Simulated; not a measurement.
# Eu2Pd4, PBE: a self-consistent calculation at fixed positions

Program: an electronic-structure code (development build), plane waves with its own PAW datasets. The cell is a known structure type with other elements put in, at an estimated volume. It was generated, and needn't be a real material.

## Input

Lengths are in Å, energies in eV and positions fractional. Keys for the starting density, mixing and convergence are left out.

```yaml
crystal:
  lattice:
    - [0.0, 3.810226, 3.810226]
    - [3.810226, 0.0, 3.810226]
    - [3.810226, 3.810226, 0.0]
  atoms:
    - { symbol: Eu, position: [0.0, 0.0, 0.0] }
    - { symbol: Eu, position: [0.25, 0.25, 0.25] }
    - { symbol: Pd, position: [0.625, 0.625, 0.625] }
    - { symbol: Pd, position: [0.125, 0.625, 0.625] }
    - { symbol: Pd, position: [0.625, 0.625, 0.125] }
    - { symbol: Pd, position: [0.625, 0.125, 0.625] }
kpoints:
  mp_grid: { grid: [4, 4, 4], shift: [0.0, 0.0, 0.0] }
magnetization:
  spin_polarized: false
scf:
  occupations: { method: cold, width: 0.1369 }
  lower_state_search: "off"
hamiltonian:
  pseudopotentials: { kind: paw }
  xc: pbe
basis:
  ecutwfc: 420
```

## Result

- Free energy: -45414.6709 eV per cell, -7569.1118 eV per atom (its zero depends on the PAW datasets)
- Energy extrapolated to zero smearing: -45414.5895 eV per cell
- Valence electrons: 106
- k-points at the start of the run: 8
- Spin: not polarised

Electrons near each atom are the smooth valence density's integral over a sphere (radii in Å: Eu 1.40, Pd 1.40). The spheres may overlap, only waves up to 11 Å⁻¹ are summed, and the values aren't ionic charges.

| Atom | Electrons |
|---|---|
| Eu 1 | 14.82 |
| Eu 2 | 14.82 |
| Pd 3 | 17.43 |
| Pd 4 | 17.43 |
| Pd 5 | 17.43 |
| Pd 6 | 17.43 |

Long-wave Fourier components of the smooth valence density, as its integral over the cell times exp(-iG·r), in electrons:

| h k l | d, Å | Re | Im |
|---|---|---|---|
| 0 0 1 | 4.400 | -8.05 | 8.05 |
| 0 1 0 | 4.400 | -8.05 | 8.05 |
| 1 0 0 | 4.400 | -8.05 | 8.05 |
| 1 1 1 | 4.400 | -8.05 | -8.05 |
| 0 1 -1 | 2.694 | 17.3 | 0.00 |
| 1 0 -1 | 2.694 | 17.3 | 0.00 |
| 1 1 2 | 2.694 | 17.3 | 0.00 |
| 1 -1 0 | 2.694 | 17.3 | 0.00 |
| 1 2 1 | 2.694 | 17.3 | 0.00 |
| 2 1 1 | 2.694 | 17.3 | 0.00 |
| 0 1 2 | 2.298 | 19.8 | 19.8 |
| 0 2 1 | 2.298 | 19.8 | 19.8 |
| 1 0 2 | 2.298 | 19.8 | 19.8 |
| 1 1 -1 | 2.298 | 19.8 | -19.8 |

A later search on this cell and these settings reached a state 19 meV per atom lower, so the state above isn't the ground state.
